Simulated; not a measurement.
# SnGa2O3, r2SCAN: a self-consistent calculation at fixed positions

Program: an electronic-structure code (development build), plane waves with its own PAW datasets. The system is an isolated atom, molecule or cluster in a periodic box.

## Input

Lengths are in Å, energies in eV and positions fractional. Keys for the starting density, mixing and convergence are left out.

```yaml
crystal:
  lattice:
    - [13.232339, 0.0, 0.0]
    - [0.0, 13.232339, 0.0]
    - [0.0, 0.0, 13.232339]
  atoms:
    - { symbol: Sn, position: [0.629901322, 0.62183266, 0.489650532] }
    - { symbol: Ga, position: [0.438191293, 0.494529437, 0.624467775] }
    - { symbol: Ga, position: [0.437419458, 0.42714497, 0.399795216] }
    - { symbol: O, position: [0.498548043, 0.680206788, 0.498971907] }
    - { symbol: O, position: [0.5, 0.5, 0.5] }
    - { symbol: O, position: [0.423034685, 0.299584308, 0.454215598] }
kpoints:
  mp_grid: { grid: [1, 1, 1], shift: [0.0, 0.0, 0.0] }
magnetization:
  spin_polarized: false
scf:
  occupations: { method: fermi_dirac }
  lower_state_search: "off"
hamiltonian:
  pseudopotentials: { kind: paw }
  xc: r2scan
basis:
  ecutwfc: 500
```

## Result

- Free energy: -15316.4584 eV per cell, -2552.7431 eV per atom (its zero depends on the PAW datasets)
- Energy extrapolated to zero smearing: -15316.3826 eV per cell
- Valence electrons: 58
- k-points at the start of the run: 1
- Spin: not polarised

Electrons near each atom are the smooth valence density's integral over a sphere (radii in Å: Sn 1.40, Ga 1.40, O 0.95). The spheres may overlap, only waves up to 11 Å⁻¹ are summed, and the values aren't ionic charges.

| Atom | Electrons |
|---|---|
| Sn 1 | 12.29 |
| Ga 2 | 11.94 |
| Ga 3 | 12.34 |
| O 4 | 5.54 |
| O 5 | 5.72 |
| O 6 | 5.42 |

Long-wave Fourier components of the smooth valence density, as its integral over the cell times exp(-iG·r), in electrons:

| h k l | d, Å | Re | Im |
|---|---|---|---|
| 0 0 1 | 13.232 | -50.4 | -1.14 |
| 0 1 0 | 13.232 | -43.6 | 2.90 |
| 1 0 0 | 13.232 | -49.9 | -2.88 |
| 0 1 1 | 9.357 | 33.0 | -5.26 |
| 0 1 -1 | 9.357 | 40.8 | -3.01 |
| 1 0 1 | 9.357 | 43.4 | 1.28 |
| 1 0 -1 | 9.357 | 42.7 | -0.21 |
| 1 1 0 | 9.357 | 26.4 | 1.81 |
| 1 -1 0 | 9.357 | 49.0 | 4.01 |
| 1 1 1 | 7.640 | -18.7 | 4.93 |
| 1 1 -1 | 7.640 | -23.9 | -1.93 |
| 1 -1 1 | 7.640 | -46.8 | -4.08 |
| 1 -1 -1 | 7.640 | -37.5 | -1.96 |
| 0 0 2 | 6.616 | 32.3 | 4.28 |

This state isn't known to be the ground state.
